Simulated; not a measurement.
# Mg3Tl3Ce3, r2SCAN: a self-consistent calculation at fixed positions

Program: an electronic-structure code (development build), plane waves with its own PAW datasets. The cell is strained, with displaced atoms. It was generated, and needn't be a real material.

## Input

Lengths are in Å, energies in eV and positions fractional. Keys for the starting density, mixing and convergence are left out.

```yaml
crystal:
  lattice:
    - [3.997666, 7.153425, -0.138444]
    - [-3.708638, 6.986554, -0.045709]
    - [-0.056754, -0.065068, 4.808987]
  atoms:
    - { symbol: Mg, position: [0.771076, 0.248262, 0.500701] }
    - { symbol: Mg, position: [0.22737, 0.004845, 0.491526] }
    - { symbol: Mg, position: [0.992954, 0.774104, 0.487981] }
    - { symbol: Tl, position: [0.019281, 0.985289, 0.024353] }
    - { symbol: Tl, position: [0.677309, 0.645557, 0.493827] }
    - { symbol: Tl, position: [0.338921, 0.311859, 0.478897] }
    - { symbol: Ce, position: [0.408938, 0.581534, 0.994137] }
    - { symbol: Ce, position: [0.583211, 0.015434, 0.046272] }
    - { symbol: Ce, position: [0.024172, 0.423155, 0.965326] }
kpoints:
  mp_grid: { grid: [3, 3, 4], shift: [0.5, 0.0, 0.0] }
magnetization:
  spin_polarized: false
scf:
  occupations: { method: cold, width: 0.2909 }
  lower_state_search: standard
hamiltonian:
  pseudopotentials: { kind: paw }
  xc: r2scan
basis:
  ecutwfc: 500
```

## Result

- Free energy: -59925.5399 eV per cell, -6658.3933 eV per atom (its zero depends on the PAW datasets)
- Energy extrapolated to zero smearing: -59925.3810 eV per cell
- Valence electrons: 105
- k-points at the start of the run: 19
- Spin: not polarised

Electrons near each atom are the smooth valence density's integral over a sphere (radii in Å: Mg 1.40, Tl 1.40, Ce 1.40). The spheres may overlap, only waves up to 11 Å⁻¹ are summed, and the values aren't ionic charges.

| Atom | Electrons |
|---|---|
| Mg 1 | 8.87 |
| Mg 2 | 8.85 |
| Mg 3 | 8.86 |
| Tl 4 | 11.48 |
| Tl 5 | 11.43 |
| Tl 6 | 11.50 |
| Ce 7 | 9.23 |
| Ce 8 | 9.23 |
| Ce 9 | 9.22 |

Long-wave Fourier components of the smooth valence density, as its integral over the cell times exp(-iG·r), in electrons:

| h k l | d, Å | Re | Im |
|---|---|---|---|
| 1 1 0 | 7.063 | 3.30 | 0.69 |
| 1 0 0 | 6.882 | 4.86 | -2.26 |
| 0 1 0 | 6.646 | 3.27 | -1.51 |
| 0 0 1 | 4.807 | -12.2 | -4.58 |
| 2 1 0 | 4.094 | 12.8 | 1.48 |
| 1 1 -1 | 4.022 | 1.40 | 3.70 |
| 1 0 -1 | 4.003 | 2.69 | -5.08 |
| 1 2 0 | 3.945 | 12.2 | 2.68 |
| 1 1 1 | 3.927 | 5.99 | 3.32 |
| 0 1 1 | 3.909 | 3.46 | -2.65 |
| 1 0 1 | 3.881 | 2.57 | -1.69 |
| 0 1 -1 | 3.881 | 2.88 | 6.41 |
| 1 -1 0 | 3.850 | 12.9 | -7.26 |
| 2 2 0 | 3.532 | 5.10 | -4.89 |

This state isn't known to be the ground state.
